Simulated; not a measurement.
# Cr2Lu4N5, PBE: a self-consistent calculation at fixed positions

Program: an electronic-structure code (development build), plane waves with its own PAW datasets. The cell is a crystal's, with a point defect. It was generated, and needn't be a real material.

## Input

Lengths are in Å, energies in eV and positions fractional. Keys for the starting density, mixing and convergence are left out.

```yaml
crystal:
  lattice:
    - [5.383809, 0.008876, 0.034825]
    - [2.440541, 4.960784, -0.111661]
    - [2.333529, 0.773123, 5.604049]
  atoms:
    - { symbol: Cr, position: [0.16677, 0.447638, 0.785839] }
    - { symbol: Cr, position: [0.856082, 0.538741, 0.172877] }
    - { symbol: Lu, position: [0.616097, 0.681173, 0.63489] }
    - { symbol: Lu, position: [0.358898, 0.321987, 0.338497] }
    - { symbol: Lu, position: [0.123393, 0.967078, 0.227159] }
    - { symbol: Lu, position: [0.82412, 0.024005, 0.812046] }
    - { symbol: "N", position: [0.415191, 0.109064, 0.763881] }
    - { symbol: "N", position: [0.599495, 0.896151, 0.260928] }
    - { symbol: "N", position: [0.848562, 0.339998, 0.454706] }
    - { symbol: "N", position: [0.237577, 0.598176, 0.998472] }
    - { symbol: "N", position: [0.815024, 0.403288, 0.983727] }
kpoints:
  mp_grid: { grid: [4, 4, 3], shift: [0.0, 0.5, 0.0] }
magnetization:
  spin_polarized: false
scf:
  occupations: { method: fermi_dirac }
  lower_state_search: "off"
hamiltonian:
  pseudopotentials: { kind: paw }
  xc: pbe
basis:
  ecutwfc: 420
```

## Result

- Free energy: -67613.3979 eV per cell, -6146.6725 eV per atom (its zero depends on the PAW datasets)
- Energy extrapolated to zero smearing: -67613.2928 eV per cell
- Valence electrons: 153
- k-points at the start of the run: 24
- Spin: not polarised

Electrons near each atom are the smooth valence density's integral over a sphere (radii in Å: Cr 1.40, Lu 1.40, N 1.02). The spheres may overlap, only waves up to 11 Å⁻¹ are summed, and the values aren't ionic charges.

| Atom | Electrons |
|---|---|
| Cr 1 | 14.66 |
| Cr 2 | 15.43 |
| Lu 3 | 23.27 |
| Lu 4 | 23.12 |
| Lu 5 | 22.94 |
| Lu 6 | 23.05 |
| N 7 | 4.97 |
| N 8 | 4.89 |
| N 9 | 5.03 |
| N 10 | 4.85 |
| N 11 | 5.11 |

Long-wave Fourier components of the smooth valence density, as its integral over the cell times exp(-iG·r), in electrons:

| h k l | d, Å | Re | Im |
|---|---|---|---|
| 0 0 1 | 5.607 | -1.58 | -3.19 |
| 0 1 0 | 4.928 | -1.86 | -3.29 |
| 1 0 0 | 4.585 | 5.79 | 4.27 |
| 1 1 1 | 4.293 | -0.09 | 5.69 |
| 1 1 0 | 4.270 | -6.89 | 1.36 |
| 1 0 1 | 4.263 | -5.44 | -5.56 |
| 0 1 1 | 3.923 | -3.25 | -0.26 |
| 0 1 -1 | 3.513 | 19.4 | 0.69 |
| 1 0 -1 | 3.104 | 50.6 | 8.61 |
| 1 1 2 | 2.920 | -43.5 | -7.33 |
| 1 1 -1 | 2.898 | 17.6 | 11.1 |
| 1 -1 0 | 2.855 | 30.1 | 6.50 |
| 1 0 2 | 2.816 | 7.01 | 12.0 |
| 0 0 2 | 2.803 | -47.2 | 5.16 |

This state isn't known to be the ground state.
